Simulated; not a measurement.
# Sr2Au2Bi2, r2SCAN: a self-consistent calculation at fixed positions

Program: an electronic-structure code (development build), plane waves with its own PAW datasets. The cell matches entry 1510602 of the Crystallography Open Database, at 0.998 times its volume per atom.

## Input

Lengths are in Å, energies in eV and positions fractional. Keys for the starting density, mixing and convergence are left out.

```yaml
crystal:
  lattice:
    - [2.39599, 4.149975, 0.0]
    - [-2.39599, 4.149975, 0.0]
    - [0.0, 0.0, 8.671536]
  atoms:
    - { symbol: Sr, position: [0.3333, 0.3334, 0.25] }
    - { symbol: Sr, position: [0.6666, 0.6667, 0.75] }
    - { symbol: Au, position: [0.0, 0.0, 0.0] }
    - { symbol: Au, position: [0.0, 0.0, 0.5] }
    - { symbol: Bi, position: [0.3333, 0.3334, 0.75] }
    - { symbol: Bi, position: [0.6666, 0.6667, 0.25] }
kpoints:
  mp_grid: { grid: [4, 4, 2], shift: [0.0, 0.0, 0.5] }
magnetization:
  spin_polarized: false
scf:
  occupations: { method: methfessel_paxton, width: 0.1358 }
  lower_state_search: "off"
hamiltonian:
  pseudopotentials: { kind: paw }
  xc: r2scan
basis:
  ecutwfc: 500
```

## Result

- Free energy: -58257.5375 eV per cell, -9709.5896 eV per atom (its zero depends on the PAW datasets)
- Energy extrapolated to zero smearing: -58257.5340 eV per cell
- Valence electrons: 88
- k-points at the start of the run: 7
- Spin: not polarised

Electrons near each atom are the smooth valence density's integral over a sphere (radii in Å: Sr 1.40, Au 1.40, Bi 1.40). The spheres may overlap, only waves up to 11 Å⁻¹ are summed, and the values aren't ionic charges.

| Atom | Electrons |
|---|---|
| Sr 1 | 8.29 |
| Sr 2 | 8.29 |
| Au 3 | 17.70 |
| Au 4 | 17.70 |
| Bi 5 | 13.07 |
| Bi 6 | 13.07 |

Long-wave Fourier components of the smooth valence density, as its integral over the cell times exp(-iG·r), in electrons:

| h k l | d, Å | Re | Im |
|---|---|---|---|
| 0 0 2 | 4.336 | -4.87 | 0.00 |
| 0 1 0 | 4.150 | 12.6 | 0.01 |
| 1 0 0 | 4.150 | 12.6 | -0.01 |
| 1 1 0 | 4.150 | 12.6 | 0.00 |
| 0 1 1 | 3.743 | 6.86 | 0.00 |
| 0 1 -1 | 3.743 | -6.86 | 0.00 |
| 1 0 1 | 3.743 | 6.86 | 0.00 |
| 1 0 -1 | 3.743 | -6.86 | 0.00 |
| 1 1 1 | 3.743 | -6.87 | 0.00 |
| 1 1 -1 | 3.743 | 6.87 | 0.00 |
| 0 1 2 | 2.998 | 36.0 | 0.00 |
| 0 1 -2 | 2.998 | 36.0 | 0.00 |
| 1 0 2 | 2.998 | 36.0 | 0.00 |
| 1 0 -2 | 2.998 | 36.0 | 0.00 |

This state isn't known to be the ground state.
